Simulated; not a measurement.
# Rh2Sb2, PBE with spin-orbit coupling: a self-consistent calculation at fixed positions

Program: an electronic-structure code (development build), plane waves with its own PAW datasets. The cell is a known structure type with other elements put in, then strained and with its atoms displaced. It was generated, and needn't be a real material.

## Input

Lengths are in Å, energies in eV and positions fractional. Keys for the starting density, mixing and convergence are left out.

```yaml
crystal:
  lattice:
    - [1.999963, 3.595237, 0.076429]
    - [-1.955799, 3.569739, -0.053845]
    - [0.184283, 0.018445, 5.980425]
  atoms:
    - { symbol: Rh, position: [0.971636, 0.007114, 0.030754], spin: 1, spin_axis: [0.0308, 0.00308, 0.99952] }
    - { symbol: Rh, position: [0.992298, 0.003097, 0.51383], spin: 1, spin_axis: [0.0308, 0.00308, 0.99952] }
    - { symbol: Sb, position: [0.294649, 0.33313, 0.24462] }
    - { symbol: Sb, position: [0.716035, 0.627143, 0.756583] }
kpoints:
  mp_grid: { grid: [5, 5, 3], shift: [0.5, 0.5, 0.0] }
magnetization:
  noncollinear: true
  spin_orbit: true
scf:
  occupations: { method: gaussian, width: 0.0531 }
hamiltonian:
  pseudopotentials: { kind: paw_fr }
  xc: pbe
basis:
  ecutwfc: 420
```

## Result

- Free energy: -25784.4008 eV per cell, -6446.1002 eV per atom (its zero depends on the PAW datasets)
- Energy extrapolated to zero smearing: -25784.3973 eV per cell
- Valence electrons: 64
- k-points at the start of the run: 75
- Spin: spinor wavefunctions, with every site's spin moment under 0.01 μB

Electrons near each atom are the smooth valence density's integral over a sphere (radii in Å: Rh 1.40, Sb 1.40). The spheres may overlap, only waves up to 11 Å⁻¹ are summed, and the values aren't ionic charges.

| Atom | Electrons |
|---|---|
| Rh 1 | 16.30 |
| Rh 2 | 16.25 |
| Sb 3 | 13.15 |
| Sb 4 | 13.10 |

Long-wave Fourier components of the smooth valence density, as its integral over the cell times exp(-iG·r), in electrons:

| h k l | d, Å | Re | Im |
|---|---|---|---|
| 0 0 1 | 5.971 | 0.73 | -1.59 |
| 1 1 0 | 3.582 | 11.7 | 0.82 |
| 1 0 0 | 3.477 | 18.9 | 2.88 |
| 0 1 0 | 3.441 | 12.0 | -2.26 |
| 1 0 1 | 3.084 | -17.6 | 0.92 |
| 1 1 1 | 3.079 | 13.5 | 1.19 |
| 1 1 -1 | 3.064 | -14.8 | 0.91 |
| 0 1 -1 | 3.052 | 13.6 | 2.66 |
| 0 0 2 | 2.986 | 2.92 | -5.82 |
| 1 0 -1 | 2.931 | 16.0 | 1.91 |
| 0 1 1 | 2.916 | -14.2 | -3.06 |
| 1 0 2 | 2.334 | 18.7 | -2.85 |
| 0 1 -2 | 2.316 | 24.9 | 5.22 |
| 1 1 2 | 2.300 | 25.2 | -2.46 |

This state isn't known to be the ground state.
